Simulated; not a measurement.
# BiRbF6, r2SCAN: a self-consistent calculation at fixed positions

Program: an electronic-structure code (development build), plane waves with its own PAW datasets. The cell is a known structure type with other elements put in, at an estimated volume, with no exact symmetry. It was generated, and needn't be a real material.

## Input

Lengths are in Å, energies in eV and positions fractional. Keys for the starting density, mixing and convergence are left out.

```yaml
crystal:
  lattice:
    - [3.72190959, 2.22410932, 2.69475366]
    - [-3.8064389, 2.259891, 2.78840986]
    - [-0.01127657, -4.13793038, 2.44859325]
  atoms:
    - { symbol: Bi, position: [0.991374, 0.005571, 0.99974] }
    - { symbol: Rb, position: [0.498793, 0.500644, 0.496933] }
    - { symbol: F, position: [0.718076, 0.780698, 0.099139] }
    - { symbol: F, position: [0.107171, 0.715276, 0.784663] }
    - { symbol: F, position: [0.784439, 0.100404, 0.716881] }
    - { symbol: F, position: [0.286054, 0.217444, 0.901337] }
    - { symbol: F, position: [0.895451, 0.286089, 0.21474] }
    - { symbol: F, position: [0.207715, 0.902893, 0.27484] }
kpoints:
  mp_grid: { grid: [4, 4, 4], shift: [0.0, 0.5, 0.0] }
magnetization:
  spin_polarized: false
scf:
  occupations: { method: methfessel_paxton, width: 0.0194 }
  lower_state_search: "off"
hamiltonian:
  pseudopotentials: { kind: paw }
  xc: r2scan
basis:
  ecutwfc: 500
```

## Result

- Free energy: -20546.7134 eV per cell, -2568.3392 eV per atom (its zero depends on the PAW datasets)
- Energy extrapolated to zero smearing: -20546.7134 eV per cell
- Valence electrons: 66
- k-points at the start of the run: 32
- Spin: not polarised

Electrons near each atom are the smooth valence density's integral over a sphere (radii in Å: Bi 1.40, Rb 1.40, F 0.96). The spheres may overlap, only waves up to 11 Å⁻¹ are summed, and the values aren't ionic charges.

| Atom | Electrons |
|---|---|
| Bi 1 | 14.80 |
| Rb 2 | 7.46 |
| F 3 | 6.81 |
| F 4 | 6.80 |
| F 5 | 6.90 |
| F 6 | 6.79 |
| F 7 | 6.85 |
| F 8 | 6.89 |

Long-wave Fourier components of the smooth valence density, as its integral over the cell times exp(-iG·r), in electrons:

| h k l | d, Å | Re | Im |
|---|---|---|---|
| 0 1 0 | 5.193 | 15.0 | -0.42 |
| 1 0 0 | 5.062 | 15.2 | 0.53 |
| 0 0 1 | 4.753 | 15.5 | -0.16 |
| 1 -1 0 | 3.763 | 11.8 | 0.53 |
| 0 1 -1 | 3.707 | 11.8 | -0.24 |
| 1 0 -1 | 3.682 | 11.2 | 0.54 |
| 1 1 0 | 3.500 | 16.0 | 0.34 |
| 0 1 1 | 3.334 | 15.1 | -0.08 |
| 1 0 1 | 3.282 | 15.1 | -0.11 |
| 1 1 -1 | 3.046 | 11.0 | 0.04 |
| 1 -1 -1 | 2.963 | 11.2 | 0.76 |
| 1 -1 1 | 2.938 | 9.82 | -0.22 |
| 1 1 1 | 2.635 | -21.0 | -0.10 |
| 0 2 0 | 2.596 | -5.17 | -0.58 |

This state isn't known to be the ground state.
